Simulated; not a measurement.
# Rh2, r2SCAN: a self-consistent calculation at fixed positions

Program: an electronic-structure code (development build), plane waves with its own PAW datasets. The system is an isolated atom, molecule or cluster in a periodic box.

## Input

Lengths are in Å, energies in eV and positions fractional. Keys for the starting density, mixing and convergence are left out.

```yaml
crystal:
  lattice:
    - [10.068448, 0.0, 0.0]
    - [0.0, 13.587653, 0.0]
    - [0.0, 0.0, 11.170388]
  atoms:
    - { symbol: Rh, position: [0.434795, 0.35017, 0.615072] }
    - { symbol: Rh, position: [0.272352, 0.467402, 0.805717] }
kpoints:
  mp_grid: { grid: [1, 1, 1], shift: [0.0, 0.0, 0.0] }
magnetization:
  spin_polarized: false
scf:
  occupations: { method: fermi_dirac, width: 0.0232 }
  lower_state_search: "off"
hamiltonian:
  pseudopotentials: { kind: paw }
  xc: r2scan
basis:
  ecutwfc: 500
```

## Result

- Free energy: -12818.4477 eV per cell, -6409.2238 eV per atom (its zero depends on the PAW datasets)
- Energy extrapolated to zero smearing: -12818.4153 eV per cell
- Valence electrons: 34
- k-points at the start of the run: 1
- Spin: not polarised

Electrons near each atom are the smooth valence density's integral over a sphere (radii in Å: Rh 1.40). The spheres may overlap, only waves up to 11 Å⁻¹ are summed, and the values aren't ionic charges.

| Atom | Electrons |
|---|---|
| Rh 1 | 15.78 |
| Rh 2 | 15.78 |

Long-wave Fourier components of the smooth valence density, as its integral over the cell times exp(-iG·r), in electrons:

| h k l | d, Å | Re | Im |
|---|---|---|---|
| 0 1 0 | 13.588 | -26.0 | -16.8 |
| 0 0 1 | 11.170 | -6.67 | 26.3 |
| 1 0 0 | 10.068 | -17.2 | -22.6 |
| 0 1 1 | 8.629 | 13.4 | -12.4 |
| 0 1 -1 | 8.629 | -9.92 | 29.5 |
| 1 1 0 | 8.090 | 2.44 | 31.3 |
| 1 -1 0 | 8.090 | 19.1 | 6.91 |
| 1 0 1 | 7.479 | 28.7 | -12.2 |
| 1 0 -1 | 7.479 | -8.75 | 11.0 |
| 0 2 0 | 6.794 | 9.43 | 20.9 |
| 1 1 1 | 6.552 | -27.1 | -4.69 |
| 1 1 -1 | 6.552 | 21.5 | -7.26 |
| 1 -1 1 | 6.552 | -16.5 | 24.4 |
| 1 -1 -1 | 6.552 | 0.30 | -3.03 |

This state isn't known to be the ground state.
